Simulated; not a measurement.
# EuF2, PBE +U with spin-orbit coupling: a self-consistent calculation at fixed positions

Program: an electronic-structure code (development build), plane waves with its own PAW datasets. The cell is a known structure type with other elements put in, at an estimated volume. It was generated, and needn't be a real material.

## Input

Lengths are in Å, energies in eV and positions fractional. Keys for the starting density, mixing and convergence are left out.

```yaml
crystal:
  lattice:
    - [0.0, 3.01014707, 3.01014707]
    - [3.01014707, 0.0, 3.01014707]
    - [3.01014707, 3.01014707, 0.0]
  atoms:
    - { symbol: Eu, position: [0.0, 0.0, 0.0] }
    - { symbol: F, position: [0.25, 0.25, 0.25] }
    - { symbol: F, position: [0.75, 0.75, 0.75] }
kpoints:
  mp_grid: { grid: [5, 5, 5], shift: [0.0, 0.0, 0.0] }
magnetization:
  noncollinear: true
  spin_orbit: true
scf:
  occupations: { method: fermi_dirac }
hamiltonian:
  pseudopotentials: { kind: paw_fr }
  xc: pbe
  hubbard:
    projectors: all-electron-ortho-atomic
    sites: [{ species: Eu, l: f, u: 4.62, j: 0.78 }]
basis:
  ecutwfc: 420
```

## Result

- Free energy: -10393.8198 eV per cell, -3464.6066 eV per atom (its zero depends on the PAW datasets)
- Energy extrapolated to zero smearing: -10393.7446 eV per cell
- Valence electrons: 31
- k-points at the start of the run: 63 (the crystal's symmetry wasn't imposed)
- Spin: spinor wavefunctions, with every site's spin moment under 0.01 μB

Electrons near each atom are the smooth valence density's integral over a sphere (radii in Å: Eu 1.40, F 0.96). The spheres may overlap, only waves up to 11 Å⁻¹ are summed, and the values aren't ionic charges.

| Atom | Electrons |
|---|---|
| Eu 1 | 14.58 |
| F 2 | 6.69 |
| F 3 | 6.69 |

Eigenvalues of the Hubbard occupation matrices (spin and orbital together):

- Eu 1 4f: 0.00 0.00 0.00 0.00 0.00 0.00 0.29 0.29 1.00 1.00 1.00 1.00 1.00 1.00

Long-wave Fourier components of the smooth valence density, as its integral over the cell times exp(-iG·r), in electrons:

| h k l | d, Å | Re | Im |
|---|---|---|---|
| 0 0 1 | 3.476 | 10.8 | 0.00 |
| 0 1 0 | 3.476 | 10.8 | 0.00 |
| 1 0 0 | 3.476 | 10.8 | 0.00 |
| 1 1 1 | 3.476 | 10.8 | 0.00 |
| 0 1 1 | 3.010 | -1.34 | 0.00 |
| 1 0 1 | 3.010 | -1.34 | 0.00 |
| 1 1 0 | 3.010 | -1.32 | 0.00 |
| 0 1 -1 | 2.128 | 15.1 | 0.00 |
| 1 0 -1 | 2.128 | 15.1 | 0.00 |
| 1 1 2 | 2.128 | 15.1 | 0.00 |
| 1 -1 0 | 2.128 | 15.1 | 0.00 |
| 1 2 1 | 2.128 | 15.1 | 0.00 |
| 2 1 1 | 2.128 | 15.1 | 0.00 |
| 0 1 2 | 1.815 | 5.05 | 0.00 |

A later search on this cell and these settings reached a lower state, so the state above isn't the ground state.
